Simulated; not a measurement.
# CHf, HSE06: a self-consistent calculation at fixed positions

Program: an electronic-structure code (development build), plane waves with its own PAW datasets. The cell is strained, with displaced atoms. It was generated, and needn't be a real material.

## Input

Lengths are in Å, energies in eV and positions fractional. Keys for the starting density, mixing and convergence are left out.

```yaml
crystal:
  lattice:
    - [0.012569, 2.367086, 2.346146]
    - [2.367326, 0.0038, 2.354915]
    - [2.359284, 2.367813, 0.011842]
  atoms:
    - { symbol: C, position: [0.986373, 0.984136, 0.00479] }
    - { symbol: Hf, position: [0.547178, 0.459047, 0.504503] }
kpoints:
  mp_grid: { grid: [4, 4, 4], shift: [0, 0, 0] }
magnetization:
  spin_polarized: false
scf:
  occupations: { method: fermi_dirac }
hamiltonian:
  pseudopotentials: { kind: paw }
  xc: hse06
basis:
  ecutwfc: 420
```

## Result

The hybrid ran on the mesh above. Its free energy and density were then corrected to a 7×7×7 mesh, by adding the change that a PBE run showed between the two meshes.

- Free energy: -15974.4650 eV per cell, -7987.2325 eV per atom (its zero depends on the PAW datasets)
- Valence electrons: 30
- k-points at the start of the run: 36
- Spin: not polarised

Electrons near each atom are the smooth valence density's integral over a sphere (radii in Å: C 1.06, Hf 1.40). The spheres may overlap, only waves up to 11 Å⁻¹ are summed, and the values aren't ionic charges.

| Atom | Electrons |
|---|---|
| C 1 | 3.89 |
| Hf 2 | 24.14 |

Long-wave Fourier components of the smooth valence density, as its integral over the cell times exp(-iG·r), in electrons:

| h k l | d, Å | Re | Im |
|---|---|---|---|
| 1 1 1 | 2.731 | -14.1 | 1.45 |
| 0 1 0 | 2.725 | -13.5 | -3.92 |
| 0 0 1 | 2.713 | -14.0 | 0.39 |
| 1 0 0 | 2.712 | -13.3 | 4.94 |
| 1 0 1 | 2.365 | 15.4 | -4.46 |
| 0 1 1 | 2.357 | 15.8 | 3.37 |
| 1 1 0 | 2.345 | 16.0 | -0.21 |
| 1 1 2 | 1.671 | 10.1 | -0.82 |
| 1 2 1 | 1.669 | 9.90 | 1.95 |
| 1 -1 0 | 1.668 | 8.69 | -4.97 |
| 2 1 1 | 1.666 | 9.44 | -3.19 |
| 0 1 -1 | 1.664 | 9.65 | 2.73 |
| 1 0 -1 | 1.655 | 9.62 | -2.39 |
| 2 1 2 | 1.427 | -6.27 | 2.78 |

This state isn't known to be the ground state.
